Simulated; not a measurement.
# RbZn4As3, PBE with spin-orbit coupling: a self-consistent calculation at fixed positions

Program: an electronic-structure code (development build), plane waves with its own PAW datasets. The cell is a known structure type with other elements put in, at an estimated volume. It was generated, and needn't be a real material.

## Input

Lengths are in Å, energies in eV and positions fractional. Keys for the starting density, mixing and convergence are left out.

```yaml
crystal:
  lattice:
    - [4.221626, 0.0, 0.0]
    - [0.0, 4.221626, 0.0]
    - [0.0, 0.0, 10.679079]
  atoms:
    - { symbol: Rb, position: [0.0, 0.0, 0.5] }
    - { symbol: Zn, position: [0.0, 0.5, 0.15487] }
    - { symbol: Zn, position: [0.5, 0.0, 0.15487] }
    - { symbol: Zn, position: [0.0, 0.5, 0.84513] }
    - { symbol: Zn, position: [0.5, 0.0, 0.84513] }
    - { symbol: As, position: [0.5, 0.5, 0.28373] }
    - { symbol: As, position: [0.5, 0.5, 0.71627] }
    - { symbol: As, position: [0.0, 0.0, 0.0] }
kpoints:
  mp_grid: { grid: [4, 4, 2], shift: [0.5, 0.5, 0.5] }
magnetization:
  noncollinear: true
  spin_orbit: true
scf:
  occupations: { method: fermi_dirac }
hamiltonian:
  pseudopotentials: { kind: paw_fr }
  xc: pbe
basis:
  ecutwfc: 420
```

## Result

- Free energy: -31115.6061 eV per cell, -3889.4508 eV per atom (its zero depends on the PAW datasets)
- Energy extrapolated to zero smearing: -31115.6059 eV per cell
- Valence electrons: 102
- k-points at the start of the run: 3
- Spin: spinor wavefunctions, with every site's spin moment under 0.01 μB

Electrons near each atom are the smooth valence density's integral over a sphere (radii in Å: Rb 1.40, Zn 1.40, As 1.40). The spheres may overlap, only waves up to 11 Å⁻¹ are summed, and the values aren't ionic charges.

| Atom | Electrons |
|---|---|
| Rb 1 | 7.49 |
| Zn 2 | 11.23 |
| Zn 3 | 11.23 |
| Zn 4 | 11.23 |
| Zn 5 | 11.23 |
| As 6 | 14.14 |
| As 7 | 14.14 |
| As 8 | 14.19 |

Long-wave Fourier components of the smooth valence density, as its integral over the cell times exp(-iG·r), in electrons:

| h k l | d, Å | Re | Im |
|---|---|---|---|
| 0 0 1 | 10.679 | 26.1 | 0.00 |
| 0 0 2 | 5.340 | -19.5 | 0.00 |
| 0 1 0 | 4.222 | -6.44 | 0.00 |
| 1 0 0 | 4.222 | -6.44 | 0.00 |
| 0 1 1 | 3.926 | 11.2 | 0.00 |
| 0 1 -1 | 3.926 | 11.2 | 0.00 |
| 1 0 1 | 3.926 | 11.2 | 0.00 |
| 1 0 -1 | 3.926 | 11.2 | 0.00 |
| 0 0 3 | 3.560 | -16.2 | 0.00 |
| 0 1 2 | 3.312 | 34.9 | 0.00 |
| 0 1 -2 | 3.312 | 34.9 | 0.00 |
| 1 0 2 | 3.312 | 34.9 | 0.00 |
| 1 0 -2 | 3.312 | 34.9 | 0.00 |
| 1 1 0 | 2.985 | 0.78 | 0.00 |

This state isn't known to be the ground state.
